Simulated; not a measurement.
# TlCrS2, r2SCAN0: a self-consistent calculation at fixed positions

Program: an electronic-structure code (development build), plane waves with its own PAW datasets. The cell is a known structure type with other elements put in, at an estimated volume. It was generated, and needn't be a real material.

## Input

Lengths are in Å, energies in eV and positions fractional. Keys for the starting density, mixing and convergence are left out.

```yaml
crystal:
  lattice:
    - [3.62082867, 0.0, 0.0]
    - [-1.81041383, 3.13573099, 0.0]
    - [0.0, 0.0, 7.07613362]
  atoms:
    - { symbol: Tl, position: [0.3333, 0.6667, 0.545] }
    - { symbol: Cr, position: [0.0, 0.0, 0.0], spin: 3.0 }
    - { symbol: S, position: [0.3333, 0.6667, 0.186] }
    - { symbol: S, position: [0.6667, 0.3333, 0.814] }
kpoints:
  mp_grid: { grid: [4, 4, 2], shift: [0, 0, 0] }
magnetization:
  spin_polarized: true
scf:
  occupations: { method: cold, width: 0.0582 }
hamiltonian:
  pseudopotentials: { kind: paw }
  xc: r2scan0
basis:
  ecutwfc: 500
```

## Result

The hybrid ran on the mesh above. Its free energy and density were then corrected to a 6×6×3 mesh, by adding the change that an r2SCAN run showed between the two meshes.

- Free energy: -16650.7435 eV per cell, -4162.6859 eV per atom (its zero depends on the PAW datasets)
- Valence electrons: 39
- k-points at the start of the run: 14
- Spin: collinear
- Total spin moment of the cell: about 3.0 μB

Electrons near each atom are the smooth valence density's integral over a sphere (radii in Å: Tl 1.40, Cr 1.40, S 1.32). The spheres may overlap, only waves up to 11 Å⁻¹ are summed, and the values aren't ionic charges. The spin moments are the program's own, from other spheres that don't overlap.

| Atom | Electrons | Spin moment, μB |
|---|---|---|
| Tl 1 | 11.33 | -0.02 |
| Cr 2 | 13.16 | 3.05 |
| S 3 | 5.47 | -0.17 |
| S 4 | 5.49 | -0.12 |

Long-wave Fourier components of the smooth valence density, as the integral over the cell of the density times exp(-iG·r), in electrons:

| h k l | d, Å | Re | Im |
|---|---|---|---|
| 0 0 1 | 7.076 | 6.00 | 3.14 |
| 0 0 2 | 3.538 | 12.3 | -4.37 |
| 0 1 0 | 3.136 | 3.05 | 6.31 |
| 1 0 0 | 3.136 | 3.05 | -6.31 |
| 1 -1 0 | 3.136 | 3.04 | 6.31 |
| 0 1 1 | 2.867 | 13.5 | -6.44 |
| 0 1 -1 | 2.867 | 8.94 | -4.58 |
| 1 0 1 | 2.867 | 8.94 | 4.58 |
| 1 0 -1 | 2.867 | 13.5 | 6.44 |
| 1 -1 1 | 2.867 | 13.5 | -6.44 |
| 1 -1 -1 | 2.867 | 8.94 | -4.57 |
| 0 0 3 | 2.359 | 1.60 | 3.87 |
| 0 1 2 | 2.347 | 10.8 | 5.12 |
| 0 1 -2 | 2.347 | 2.39 | 2.36 |

This state isn't known to be the ground state. The atoms' spin moments are those before the correction to the finer mesh. A hybrid can settle in a wrong state on a partly filled d or f shell, so these values are doubtful.
